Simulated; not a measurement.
# C7N2Tl3, LDA: a self-consistent calculation at fixed positions

Program: an electronic-structure code (development build), plane waves with its own PAW datasets. The cell is a known structure type with other elements put in, then strained and with its atoms displaced. It was generated, and needn't be a real material.

## Input

Lengths are in Å, energies in eV and positions fractional. Keys for the starting density, mixing and convergence are left out.

```yaml
crystal:
  lattice:
    - [4.078357, -0.001639, -0.022073]
    - [2.043319, -10.151749, 0.078636]
    - [0.021983, 0.035347, -3.992815]
  atoms:
    - { symbol: C, position: [0.014945, 0.999895, 0.033257] }
    - { symbol: "N", position: [0.077462, 0.820696, 0.944836] }
    - { symbol: "N", position: [0.910641, 0.208754, 0.055442] }
    - { symbol: C, position: [0.3745, 0.211816, 0.01076] }
    - { symbol: C, position: [0.573988, 0.76797, 0.010959] }
    - { symbol: C, position: [0.161119, 0.609755, 0.989656] }
    - { symbol: C, position: [0.875471, 0.391168, 0.975424] }
    - { symbol: Tl, position: [0.303381, 0.417769, 0.469744] }
    - { symbol: Tl, position: [0.707432, 0.57451, 0.460576] }
    - { symbol: Tl, position: [0.520901, 0.989628, 0.529279] }
    - { symbol: C, position: [0.066122, 0.806747, 0.543631] }
    - { symbol: C, position: [0.810038, 0.214462, 0.548582] }
kpoints:
  mp_grid: { grid: [5, 2, 5], shift: [0.0, 0.5, 0.0] }
magnetization:
  spin_polarized: false
scf:
  occupations: { method: fermi_dirac }
  lower_state_search: "off"
hamiltonian:
  pseudopotentials: { kind: paw }
  xc: lda
total_charge: -2
basis:
  ecutwfc: 420
```

## Result

- Free energy: -35831.1479 eV per cell, -2985.9290 eV per atom (its zero depends on the PAW datasets)
- Energy extrapolated to zero smearing: -35831.0319 eV per cell
- Valence electrons: 79
- k-points at the start of the run: 25
- Spin: not polarised

Electrons near each atom are the smooth valence density's integral over a sphere (radii in Å: C 1.06, N 1.02, Tl 1.40). The spheres may overlap, only waves up to 11 Å⁻¹ are summed, and the values aren't ionic charges.

| Atom | Electrons |
|---|---|
| C 1 | 3.22 |
| N 2 | 4.69 |
| N 3 | 4.53 |
| C 4 | 3.18 |
| C 5 | 3.14 |
| C 6 | 3.18 |
| C 7 | 3.28 |
| Tl 8 | 11.56 |
| Tl 9 | 11.54 |
| Tl 10 | 11.28 |
| C 11 | 3.41 |
| C 12 | 3.16 |

Long-wave Fourier components of the smooth valence density, as its integral over the cell times exp(-iG·r), in electrons:

| h k l | d, Å | Re | Im |
|---|---|---|---|
| 0 1 0 | 10.150 | -4.55 | -0.07 |
| 0 2 0 | 5.075 | 7.90 | 2.97 |
| 1 1 0 | 3.999 | -2.45 | 0.75 |
| 1 0 0 | 3.998 | -1.79 | 1.72 |
| 0 0 1 | 3.992 | -9.88 | -1.03 |
| 0 1 -1 | 3.738 | 8.51 | -4.50 |
| 0 1 1 | 3.693 | 4.52 | 3.98 |
| 1 2 0 | 3.494 | 0.77 | 1.23 |
| 1 -1 0 | 3.491 | -0.22 | 0.08 |
| 0 3 0 | 3.383 | -1.18 | 3.25 |
| 0 2 -1 | 3.165 | -14.9 | -0.32 |
| 0 2 1 | 3.111 | -18.9 | -2.84 |
| 1 3 0 | 2.879 | -19.0 | 0.26 |
| 1 -2 0 | 2.876 | -18.5 | -1.15 |

This state isn't known to be the ground state.
